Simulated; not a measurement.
# Sb2Be2Na2, PBE: a self-consistent calculation at fixed positions

Program: an electronic-structure code (development build), plane waves with its own PAW datasets. The cell is strained, with displaced atoms. It was generated, and needn't be a real material.

## Input

Lengths are in Å, energies in eV and positions fractional. Keys for the starting density, mixing and convergence are left out.

```yaml
crystal:
  lattice:
    - [4.137723, 0.073138, 0.013199]
    - [-2.005522, 3.61752, -0.057377]
    - [0.029685, -0.131866, 9.453758]
  atoms:
    - { symbol: Sb, position: [0.313552, 0.65322, 0.238732] }
    - { symbol: Sb, position: [0.67896, 0.296619, 0.754476] }
    - { symbol: Be, position: [0.328323, 0.670845, 0.75319] }
    - { symbol: Be, position: [0.654813, 0.328164, 0.240239] }
    - { symbol: Na, position: [0.992685, 0.997067, 0.002687] }
    - { symbol: Na, position: [0.965064, 0.98415, 0.499638] }
kpoints:
  mp_grid: { grid: [5, 5, 2], shift: [0.5, 0.5, 0.5] }
magnetization:
  spin_polarized: false
scf:
  occupations: { method: fermi_dirac }
  lower_state_search: "off"
hamiltonian:
  pseudopotentials: { kind: paw }
  xc: pbe
basis:
  ecutwfc: 420
```

## Result

- Free energy: -16128.2401 eV per cell, -2688.0400 eV per atom (its zero depends on the PAW datasets)
- Energy extrapolated to zero smearing: -16128.2393 eV per cell
- Valence electrons: 52
- k-points at the start of the run: 25
- Spin: not polarised

Electrons near each atom are the smooth valence density's integral over a sphere (radii in Å: Sb 1.40, Be 1.31, Na 1.40). The spheres may overlap, only waves up to 11 Å⁻¹ are summed, and the values aren't ionic charges.

| Atom | Electrons |
|---|---|
| Sb 1 | 13.30 |
| Sb 2 | 13.30 |
| Be 3 | 1.82 |
| Be 4 | 1.82 |
| Na 5 | 8.23 |
| Na 6 | 8.20 |

Long-wave Fourier components of the smooth valence density, as the integral over the cell of the density times exp(-iG·r), in electrons:

| h k l | d, Å | Re | Im |
|---|---|---|---|
| 0 0 1 | 9.451 | 1.55 | -0.13 |
| 0 0 2 | 4.725 | -10.7 | -1.34 |
| 1 0 0 | 3.654 | 4.70 | 1.64 |
| 0 1 0 | 3.651 | 4.52 | -0.59 |
| 1 -1 0 | 3.546 | 0.39 | 2.76 |
| 0 1 -1 | 3.438 | -16.8 | -2.95 |
| 1 0 -1 | 3.417 | 16.5 | -1.07 |
| 1 0 1 | 3.399 | -17.0 | -2.07 |
| 0 1 1 | 3.374 | 15.7 | 2.34 |
| 1 -1 1 | 3.341 | 13.0 | -2.46 |
| 1 -1 -1 | 3.299 | -14.0 | 1.90 |
| 0 0 3 | 3.150 | -2.89 | -0.57 |
| 0 1 -2 | 2.929 | 19.6 | 1.64 |
| 1 0 -2 | 2.902 | 22.0 | 1.76 |

This state isn't known to be the ground state.
